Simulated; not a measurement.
# TmEr2As2, r2SCAN: a self-consistent calculation at fixed positions

Program: an electronic-structure code (development build), plane waves with its own PAW datasets. The cell is a known structure type with other elements put in, then strained and with its atoms displaced. It was generated, and needn't be a real material.

## Input

Lengths are in Å, energies in eV and positions fractional. Keys for the starting density, mixing and convergence are left out.

```yaml
crystal:
  lattice:
    - [-0.013955, 4.197236, 0.042883]
    - [4.251334, -0.013955, -0.000455]
    - [2.119356, 2.028817, -6.281948]
  atoms:
    - { symbol: Tm, position: [0.036895, 0.03485, 0.005725] }
    - { symbol: Er, position: [0.74188, 0.226504, 0.526007] }
    - { symbol: Er, position: [0.245663, 0.787885, 0.477956] }
    - { symbol: As, position: [0.345272, 0.398713, 0.250539] }
    - { symbol: As, position: [0.666406, 0.662997, 0.74999] }
kpoints:
  mp_grid: { grid: [5, 5, 3], shift: [0.5, 0.5, 0.5] }
magnetization:
  spin_polarized: false
scf:
  occupations: { method: fermi_dirac, width: 0.0384 }
  lower_state_search: standard
hamiltonian:
  pseudopotentials: { kind: paw }
  xc: r2scan
basis:
  ecutwfc: 500
```

## Result

- Free energy: -46847.0713 eV per cell, -9369.4143 eV per atom (its zero depends on the PAW datasets)
- Energy extrapolated to zero smearing: -46846.9539 eV per cell
- Valence electrons: 97
- k-points at the start of the run: 38
- Spin: not polarised

Electrons near each atom are the smooth valence density's integral over a sphere (radii in Å: Tm 1.40, Er 1.40, As 1.40). The spheres may overlap, only waves up to 11 Å⁻¹ are summed, and the values aren't ionic charges.

| Atom | Electrons |
|---|---|
| Tm 1 | 20.76 |
| Er 2 | 20.50 |
| Er 3 | 20.46 |
| As 4 | 14.48 |
| As 5 | 14.49 |

Long-wave Fourier components of the smooth valence density, as its integral over the cell times exp(-iG·r), in electrons:

| h k l | d, Å | Re | Im |
|---|---|---|---|
| 0 0 1 | 6.302 | -18.3 | -0.26 |
| 0 1 1 | 4.028 | -1.10 | -1.08 |
| 0 1 0 | 4.028 | 8.53 | -1.13 |
| 1 0 0 | 4.006 | 4.59 | -3.72 |
| 1 0 1 | 3.958 | -7.36 | -4.15 |
| 0 0 2 | 3.151 | 23.8 | -1.81 |
| 1 0 -1 | 3.000 | 37.4 | -3.47 |
| 1 -1 0 | 2.997 | 7.02 | 0.52 |
| 0 1 2 | 2.989 | 25.5 | -7.04 |
| 0 1 -1 | 2.988 | 20.4 | -5.47 |
| 1 1 1 | 2.977 | 3.94 | -11.3 |
| 1 0 2 | 2.940 | 33.9 | -5.00 |
| 1 -1 -1 | 2.721 | 38.6 | 2.42 |
| 1 1 0 | 2.707 | 35.0 | -5.47 |

This state isn't known to be the ground state.
